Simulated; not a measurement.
# Bi2Cl4Cu2S2, PBE +U: a self-consistent calculation at fixed positions

Program: an electronic-structure code (development build), plane waves with its own PAW datasets. The cell matches entry 1537244 of the Crystallography Open Database, at 1.011 times its volume per atom.

## Input

Lengths are in Å, energies in eV and positions fractional. Keys for the starting density, mixing and convergence are left out.

```yaml
crystal:
  lattice:
    - [1.99163256, 6.4159773, 0.0]
    - [1.99163256, -6.4159773, 0.0]
    - [0.0, 0.0, -8.62789877]
  atoms:
    - { symbol: Bi, position: [0.2997, 0.7003, 0.75] }
    - { symbol: Bi, position: [0.7003, 0.2997, 0.25] }
    - { symbol: Cl, position: [0.35239, 0.64761, 0.43825] }
    - { symbol: Cl, position: [0.64761, 0.35239, 0.93825] }
    - { symbol: Cl, position: [0.64761, 0.35239, 0.56175] }
    - { symbol: Cl, position: [0.35239, 0.64761, 0.06175] }
    - { symbol: Cu, position: [0.0, 0.0, 0.5] }
    - { symbol: Cu, position: [0.0, 0.0, 0.0] }
    - { symbol: S, position: [0.93727, 0.06273, 0.75] }
    - { symbol: S, position: [0.06273, 0.93727, 0.25] }
kpoints:
  mp_grid: { grid: [5, 5, 2], shift: [0.5, 0.5, 0.0] }
magnetization:
  spin_polarized: true
scf:
  occupations: { method: fermi_dirac }
hamiltonian:
  pseudopotentials: { kind: paw }
  xc: pbe
  hubbard:
    projectors: all-electron-ortho-atomic
    sites: [{ species: Cu, l: d, u_eff: 1.51 }]
basis:
  ecutwfc: 420
```

## Result

- Free energy: -44171.0426 eV per cell, -4417.1043 eV per atom (its zero depends on the PAW datasets)
- Energy extrapolated to zero smearing: -44171.0404 eV per cell
- Valence electrons: 108
- k-points at the start of the run: 18
- Spin: collinear, with every site's spin moment under 0.01 μB

Electrons near each atom are the smooth valence density's integral over a sphere (radii in Å: Bi 1.40, Cl 1.28, Cu 1.40, S 1.32). The spheres may overlap, only waves up to 11 Å⁻¹ are summed, and the values aren't ionic charges.

| Atom | Electrons |
|---|---|
| Bi 1 | 12.58 |
| Bi 2 | 12.58 |
| Cl 3 | 6.19 |
| Cl 4 | 6.19 |
| Cl 5 | 6.19 |
| Cl 6 | 6.19 |
| Cu 7 | 18.38 |
| Cu 8 | 18.38 |
| S 9 | 5.38 |
| S 10 | 5.38 |

Long-wave Fourier components of the smooth valence density, as its integral over the cell times exp(-iG·r), in electrons:

| h k l | d, Å | Re | Im |
|---|---|---|---|
| 1 -1 0 | 6.416 | 15.5 | 0.00 |
| 1 -1 1 | 5.149 | -11.8 | 0.00 |
| 1 -1 -1 | 5.149 | 11.8 | 0.00 |
| 0 0 2 | 4.314 | 18.5 | 0.00 |
| 0 1 0 | 3.804 | 21.7 | 0.00 |
| 1 0 0 | 3.804 | 21.7 | 0.00 |
| 1 -1 2 | 3.580 | 37.9 | 0.00 |
| 1 -1 -2 | 3.580 | 37.9 | 0.00 |
| 0 1 1 | 3.481 | -9.46 | 0.00 |
| 0 1 -1 | 3.481 | 9.46 | 0.00 |
| 1 0 1 | 3.481 | 9.46 | 0.00 |
| 1 0 -1 | 3.481 | -9.46 | 0.00 |
| 2 -2 0 | 3.208 | 22.3 | 0.00 |
| 2 -2 1 | 3.007 | 6.75 | 0.00 |

This state isn't known to be the ground state.
